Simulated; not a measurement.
# SbMn2Sc3O6, PBE with spin-orbit coupling: a self-consistent calculation at fixed positions

Program: an electronic-structure code (development build), plane waves with its own PAW datasets. The cell is a known structure type with other elements put in, at an estimated volume. It was generated, and needn't be a real material.

## Input

Lengths are in Å, energies in eV and positions fractional. Keys for the starting density, mixing and convergence are left out.

```yaml
crystal:
  lattice:
    - [2.707595, 4.677535, 0.0]
    - [2.707595, -4.677535, 0.0]
    - [1.832633, 0.0, -5.32677]
  atoms:
    - { symbol: Sb, position: [0.0, 0.0, 0.0] }
    - { symbol: Mn, position: [0.6664, 0.3336, 0.0] }
    - { symbol: Mn, position: [0.3336, 0.6664, 0.0] }
    - { symbol: Sc, position: [0.5, 0.5, 0.5] }
    - { symbol: Sc, position: [0.8328, 0.1672, 0.5] }
    - { symbol: Sc, position: [0.1672, 0.8328, 0.5] }
    - { symbol: O, position: [0.6316, 0.943, 0.2094] }
    - { symbol: O, position: [0.057, 0.3684, 0.7906] }
    - { symbol: O, position: [0.3684, 0.057, 0.7906] }
    - { symbol: O, position: [0.943, 0.6316, 0.2094] }
    - { symbol: O, position: [0.7579, 0.7579, 0.8039] }
    - { symbol: O, position: [0.2421, 0.2421, 0.1961] }
kpoints:
  mp_grid: { grid: [4, 4, 4], shift: [0.5, 0.5, 0.5] }
magnetization:
  noncollinear: true
  spin_orbit: true
scf:
  occupations: { method: fermi_dirac }
hamiltonian:
  pseudopotentials: { kind: paw_fr }
  xc: pbe
basis:
  ecutwfc: 420
```

## Result

- Free energy: -24096.3137 eV per cell, -2008.0261 eV per atom (its zero depends on the PAW datasets)
- Energy extrapolated to zero smearing: -24096.1482 eV per cell
- Valence electrons: 114
- k-points at the start of the run: 20
- Spin: spinor wavefunctions, with every site's spin moment under 0.01 μB

Electrons near each atom are the smooth valence density's integral over a sphere (radii in Å: Sb 1.40, Mn 1.40, Sc 1.40, O 0.95). The spheres may overlap, only waves up to 11 Å⁻¹ are summed, and the values aren't ionic charges.

| Atom | Electrons |
|---|---|
| Sb 1 | 14.21 |
| Mn 2 | 14.61 |
| Mn 3 | 14.61 |
| Sc 4 | 9.72 |
| Sc 5 | 9.75 |
| Sc 6 | 9.75 |
| O 7 | 5.74 |
| O 8 | 5.74 |
| O 9 | 5.74 |
| O 10 | 5.74 |
| O 11 | 5.74 |
| O 12 | 5.74 |

Long-wave Fourier components of the smooth valence density, as its integral over the cell times exp(-iG·r), in electrons:

| h k l | d, Å | Re | Im |
|---|---|---|---|
| 0 0 1 | 5.327 | 20.7 | 0.00 |
| 1 -1 0 | 4.678 | 1.41 | 0.00 |
| 0 1 0 | 4.492 | 1.93 | 0.00 |
| 1 0 0 | 4.492 | 1.93 | 0.00 |
| 0 1 1 | 4.050 | 0.59 | 0.00 |
| 1 0 1 | 4.050 | 0.59 | 0.00 |
| 0 1 -1 | 3.034 | -1.90 | 0.00 |
| 1 0 -1 | 3.034 | -1.90 | 0.00 |
| 1 1 1 | 2.672 | 10.3 | 0.00 |
| 0 0 2 | 2.663 | 24.0 | 0.00 |
| 1 -2 0 | 2.663 | 6.97 | 0.00 |
| 2 -1 0 | 2.663 | 6.97 | 0.00 |
| 0 1 2 | 2.646 | -4.72 | 0.00 |
| 1 0 2 | 2.646 | -4.72 | 0.00 |

This state isn't known to be the ground state.
